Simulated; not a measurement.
# Rh3LaB, r2SCAN: a self-consistent calculation at fixed positions

Program: an electronic-structure code (development build), plane waves with its own PAW datasets. The cell is strained, with displaced atoms. It was generated, and needn't be a real material.

## Input

Lengths are in Å, energies in eV and positions fractional. Keys for the starting density, mixing and convergence are left out.

```yaml
crystal:
  lattice:
    - [4.252801, 0.055407, -0.037843]
    - [0.055407, 4.197604, -0.07473]
    - [-0.037843, -0.07473, 3.970387]
  atoms:
    - { symbol: Rh, position: [0.99123, 0.486442, 0.49392] }
    - { symbol: Rh, position: [0.505157, 0.997767, 0.506587] }
    - { symbol: Rh, position: [0.504602, 0.478836, 0.993506] }
    - { symbol: La, position: [0.015642, 0.010673, 0.998349] }
    - { symbol: B, position: [0.503422, 0.500663, 0.476352] }
kpoints:
  mp_grid: { grid: [4, 4, 5], shift: [0.5, 0.5, 0.0] }
magnetization:
  spin_polarized: false
scf:
  occupations: { method: fermi_dirac }
  lower_state_search: "off"
hamiltonian:
  pseudopotentials: { kind: paw }
  xc: r2scan
basis:
  ecutwfc: 500
```

## Result

- Free energy: -25670.0594 eV per cell, -5134.0119 eV per atom (its zero depends on the PAW datasets)
- Energy extrapolated to zero smearing: -25670.0091 eV per cell
- Valence electrons: 65
- k-points at the start of the run: 40
- Spin: not polarised

Electrons near each atom are the smooth valence density's integral over a sphere (radii in Å: Rh 1.40, La 1.40, B 1.15). The spheres may overlap, only waves up to 11 Å⁻¹ are summed, and the values aren't ionic charges.

| Atom | Electrons |
|---|---|
| Rh 1 | 16.62 |
| Rh 2 | 16.64 |
| Rh 3 | 16.79 |
| La 4 | 8.52 |
| B 5 | 3.60 |

Long-wave Fourier components of the smooth valence density, as its integral over the cell times exp(-iG·r), in electrons:

| h k l | d, Å | Re | Im |
|---|---|---|---|
| 1 0 0 | 4.251 | -9.00 | 0.97 |
| 0 1 0 | 4.194 | -8.79 | -3.14 |
| 0 0 1 | 3.968 | -8.80 | 0.34 |
| 1 1 0 | 3.025 | -5.41 | -0.93 |
| 1 -1 0 | 2.948 | -5.55 | -1.04 |
| 0 1 -1 | 2.936 | -5.36 | -1.59 |
| 1 0 -1 | 2.927 | -5.40 | -0.02 |
| 1 0 1 | 2.875 | -5.40 | -2.01 |
| 0 1 1 | 2.832 | -5.33 | -0.24 |
| 1 1 -1 | 2.452 | 28.0 | 1.40 |
| 1 -1 1 | 2.381 | 26.9 | -1.87 |
| 1 1 1 | 2.362 | 26.5 | 1.74 |
| 1 -1 -1 | 2.352 | 26.4 | -2.23 |
| 2 0 0 | 2.126 | 24.2 | -0.43 |

This state isn't known to be the ground state.
